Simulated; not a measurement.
# KV2La, r2SCAN: a self-consistent calculation at fixed positions

Program: an electronic-structure code (development build), plane waves with its own PAW datasets. The cell is a known structure type with other elements put in, at an estimated volume. It was generated, and needn't be a real material.

## Input

Lengths are in Å, energies in eV and positions fractional. Keys for the starting density, mixing and convergence are left out.

```yaml
crystal:
  lattice:
    - [2.111099, 3.656526, 0.0]
    - [-2.111099, 3.656526, 0.0]
    - [-2.111099, 1.218839, 7.362582]
  atoms:
    - { symbol: K, position: [0.5, 0.0, 0.5] }
    - { symbol: V, position: [0.26018, 0.47964, 0.78054] }
    - { symbol: V, position: [0.73982, 0.52036, 0.21946] }
    - { symbol: La, position: [0.0, 0.0, 0.0] }
kpoints:
  mp_grid: { grid: [5, 5, 3], shift: [0.0, 0.5, 0.5] }
magnetization:
  spin_polarized: false
scf:
  occupations: { method: gaussian, width: 0.1034 }
  lower_state_search: "off"
hamiltonian:
  pseudopotentials: { kind: paw }
  xc: r2scan
basis:
  ecutwfc: 500
```

## Result

- Free energy: -13632.6230 eV per cell, -3408.1557 eV per atom (its zero depends on the PAW datasets)
- Energy extrapolated to zero smearing: -13632.5947 eV per cell
- Valence electrons: 46
- k-points at the start of the run: 24
- Spin: not polarised

Electrons near each atom are the smooth valence density's integral over a sphere (radii in Å: K 1.40, V 1.40, La 1.40). The spheres may overlap, only waves up to 11 Å⁻¹ are summed, and the values aren't ionic charges.

| Atom | Electrons |
|---|---|
| K 1 | 7.94 |
| V 2 | 11.81 |
| V 3 | 11.81 |
| La 4 | 8.47 |

Long-wave Fourier components of the smooth valence density, as its integral over the cell times exp(-iG·r), in electrons:

| h k l | d, Å | Re | Im |
|---|---|---|---|
| 0 0 1 | 7.363 | 5.79 | 0.00 |
| 0 0 2 | 3.681 | -6.14 | 0.00 |
| 0 1 1 | 3.607 | -1.73 | 0.00 |
| 1 1 0 | 3.607 | -1.73 | 0.00 |
| 1 0 0 | 3.607 | -1.73 | 0.00 |
| 1 0 -1 | 3.471 | -7.37 | 0.00 |
| 1 1 1 | 3.471 | -7.37 | 0.00 |
| 0 1 0 | 3.471 | -7.36 | 0.00 |
| 0 1 2 | 3.049 | 25.2 | 0.00 |
| 1 0 1 | 3.049 | 25.3 | 0.00 |
| 1 1 -1 | 3.049 | 25.3 | 0.00 |
| 1 0 -2 | 2.817 | -6.35 | 0.00 |
| 1 1 2 | 2.817 | -6.35 | 0.00 |
| 0 1 -1 | 2.817 | -6.36 | 0.00 |

This state isn't known to be the ground state.
